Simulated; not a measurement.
# Li, PBE: a self-consistent calculation at fixed positions

Program: an electronic-structure code (development build), plane waves with its own PAW datasets. The system is an isolated atom, molecule or cluster in a periodic box.

## Input

Lengths are in Å, energies in eV and positions fractional. Keys for the starting density, mixing and convergence are left out.

```yaml
crystal:
  lattice:
    - [5.679821, 0.0, 0.0]
    - [0.0, 8.470067, 0.0]
    - [0.0, 0.0, 8.244035]
  atoms:
    - { symbol: Li, position: [0.480762, 0.580755, 0.409535] }
kpoints:
  mp_grid: { grid: [1, 1, 1], shift: [0.0, 0.0, 0.0] }
magnetization:
  spin_polarized: false
scf:
  occupations: { method: fermi_dirac }
  lower_state_search: "off"
hamiltonian:
  pseudopotentials: { kind: paw }
  xc: pbe
basis:
  ecutwfc: 420
```

## Result

- Free energy: -203.3055 eV per cell, -203.3055 eV per atom (its zero depends on the PAW datasets)
- Energy extrapolated to zero smearing: -203.2362 eV per cell
- Valence electrons: 3
- k-points at the start of the run: 1
- Spin: not polarised

Electrons near each atom are the smooth valence density's integral over a sphere (radii in Å: Li 1.40). The spheres may overlap, only waves up to 11 Å⁻¹ are summed, and the values aren't ionic charges.

| Atom | Electrons |
|---|---|
| Li 1 | 2.16 |

Long-wave Fourier components of the smooth valence density, as its integral over the cell times exp(-iG·r), in electrons:

| h k l | d, Å | Re | Im |
|---|---|---|---|
| 0 1 0 | 8.470 | -2.25 | 1.25 |
| 0 0 1 | 8.244 | -2.15 | -1.37 |
| 0 1 1 | 5.908 | 2.30 | 0.14 |
| 0 1 -1 | 5.908 | 1.09 | -2.03 |
| 1 0 0 | 5.680 | -2.14 | -0.26 |
| 1 1 0 | 4.717 | 1.89 | -0.77 |
| 1 -1 0 | 4.717 | 1.65 | 1.20 |
| 1 0 1 | 4.677 | 1.57 | 1.30 |
| 1 0 -1 | 4.677 | 1.84 | -0.88 |
| 0 2 0 | 4.235 | 1.08 | -1.74 |
| 0 0 2 | 4.122 | 0.85 | 1.83 |
| 1 1 1 | 4.094 | -1.93 | -0.35 |
| 1 1 -1 | 4.094 | -1.13 | 1.60 |
| 1 -1 1 | 4.094 | -0.72 | -1.82 |

This state isn't known to be the ground state.
